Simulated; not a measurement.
# RhMg2Si2, a composed functional: a self-consistent calculation at fixed positions

Program: an electronic-structure code (development build), plane waves with its own PAW datasets. The cell is disordered. It was generated, and needn't be a real material.

## Input

Lengths are in Å, energies in eV and positions fractional. Keys for the starting density, mixing and convergence are left out.

```yaml
crystal:
  lattice:
    - [4.871128, -0.100214, 1.292702]
    - [-0.542869, 4.326166, -0.36112]
    - [0.645107, -0.5126, 4.707867]
  atoms:
    - { symbol: Rh, position: [0.687842, 0.28156, 0.516752] }
    - { symbol: Mg, position: [0.457429, 0.819079, 0.882698] }
    - { symbol: Mg, position: [0.296771, 0.372082, 0.253056] }
    - { symbol: Si, position: [0.188082, 0.913679, 0.545169] }
    - { symbol: Si, position: [0.881962, 0.26097, 0.940649] }
kpoints:
  mp_grid: { grid: [4, 4, 4], shift: [0.5, 0.5, 0.0] }
magnetization:
  spin_polarized: false
scf:
  occupations: { method: fermi_dirac, width: 0.0809 }
  lower_state_search: "off"
hamiltonian:
  pseudopotentials: { kind: paw }
  xc: { exchange: rpw86, correlation: pbe }
basis:
  ecutwfc: 420
```

## Result

- Free energy: -11608.8645 eV per cell, -2321.7729 eV per atom (its zero depends on the PAW datasets)
- Energy extrapolated to zero smearing: -11608.8331 eV per cell
- Valence electrons: 45
- k-points at the start of the run: 32
- Spin: not polarised

Electrons near each atom are the smooth valence density's integral over a sphere (radii in Å: Rh 1.40, Mg 1.40, Si 1.40). The spheres may overlap, only waves up to 11 Å⁻¹ are summed, and the values aren't ionic charges.

| Atom | Electrons |
|---|---|
| Rh 1 | 16.17 |
| Mg 2 | 9.09 |
| Mg 3 | 9.19 |
| Si 4 | 3.35 |
| Si 5 | 3.30 |

Long-wave Fourier components of the smooth valence density, as its integral over the cell times exp(-iG·r), in electrons:

| h k l | d, Å | Re | Im |
|---|---|---|---|
| 1 0 0 | 4.633 | -13.1 | 2.05 |
| 0 0 1 | 4.357 | -7.72 | 0.14 |
| 0 1 0 | 4.265 | -3.15 | -12.6 |
| 1 0 1 | 3.979 | -7.49 | -13.0 |
| 0 1 -1 | 3.318 | 11.8 | 7.08 |
| 1 -1 1 | 3.295 | 5.48 | 1.45 |
| 1 -1 0 | 3.290 | -8.97 | 2.12 |
| 1 1 0 | 3.005 | 7.48 | -0.18 |
| 0 1 1 | 2.835 | -4.43 | 20.1 |
| 1 0 -1 | 2.717 | 5.41 | -6.39 |
| 1 1 1 | 2.634 | 0.25 | -3.00 |
| 2 0 1 | 2.449 | 12.8 | 17.6 |
| 1 1 -1 | 2.339 | -18.5 | -9.72 |
| 1 0 2 | 2.325 | 1.58 | 7.82 |

This state isn't known to be the ground state.
